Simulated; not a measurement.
# Pt2Ce3Mg3, r2SCAN: a self-consistent calculation at fixed positions

Program: an electronic-structure code (development build), plane waves with its own PAW datasets. The cell is a crystal's, with a point defect. It was generated, and needn't be a real material.

## Input

Lengths are in Å, energies in eV and positions fractional. Keys for the starting density, mixing and convergence are left out.

```yaml
crystal:
  lattice:
    - [7.724614, 0.041643, 0.097661]
    - [-3.826243, 6.496459, -0.117531]
    - [0.053527, -0.043479, 4.196473]
  atoms:
    - { symbol: Pt, position: [0.006087, 0.008026, 0.975402] }
    - { symbol: Ce, position: [0.411279, 0.002842, 0.978704] }
    - { symbol: Ce, position: [0.563636, 0.56043, 0.982592] }
    - { symbol: Ce, position: [0.027239, 0.41598, 0.025538] }
    - { symbol: Mg, position: [0.742922, 0.987823, 0.519916] }
    - { symbol: Mg, position: [0.244895, 0.25227, 0.492167] }
    - { symbol: Mg, position: [0.974537, 0.753122, 0.553064] }
    - { symbol: Pt, position: [0.724975, 0.329286, 0.436408] }
kpoints:
  mp_grid: { grid: [3, 3, 4], shift: [0.0, 0.0, 0.0] }
magnetization:
  spin_polarized: false
scf:
  occupations: { method: cold, width: 0.1453 }
  lower_state_search: standard
hamiltonian:
  pseudopotentials: { kind: paw }
  xc: r2scan
basis:
  ecutwfc: 500
```

## Result

- Free energy: -50624.6732 eV per cell, -6328.0841 eV per atom (its zero depends on the PAW datasets)
- Energy extrapolated to zero smearing: -50624.6523 eV per cell
- Valence electrons: 102
- k-points at the start of the run: 19
- Spin: not polarised

Electrons near each atom are the smooth valence density's integral over a sphere (radii in Å: Pt 1.40, Ce 1.40, Mg 1.40). The spheres may overlap, only waves up to 11 Å⁻¹ are summed, and the values aren't ionic charges.

| Atom | Electrons |
|---|---|
| Pt 1 | 17.02 |
| Ce 2 | 9.23 |
| Ce 3 | 9.25 |
| Ce 4 | 9.33 |
| Mg 5 | 9.01 |
| Mg 6 | 9.04 |
| Mg 7 | 9.07 |
| Pt 8 | 17.02 |

Long-wave Fourier components of the smooth valence density, as its integral over the cell times exp(-iG·r), in electrons:

| h k l | d, Å | Re | Im |
|---|---|---|---|
| 1 0 0 | 6.677 | 15.1 | 13.9 |
| 1 -1 0 | 6.611 | 8.61 | -8.32 |
| 0 1 0 | 6.516 | 9.97 | -15.8 |
| 0 0 1 | 4.195 | -2.13 | 0.59 |
| 2 -1 0 | 3.861 | 11.0 | -11.6 |
| 1 1 0 | 3.804 | 8.75 | 0.00 |
| 1 -2 0 | 3.768 | 8.80 | -2.04 |
| 1 -1 1 | 3.595 | 8.67 | 13.5 |
| 1 0 1 | 3.570 | 5.95 | -11.7 |
| 0 1 -1 | 3.562 | 13.7 | 2.08 |
| 1 0 -1 | 3.534 | -0.46 | -17.6 |
| 0 1 1 | 3.494 | -1.98 | 14.5 |
| 1 -1 -1 | 3.491 | 9.37 | 0.01 |
| 2 0 0 | 3.338 | 3.81 | -4.10 |

This state isn't known to be the ground state.
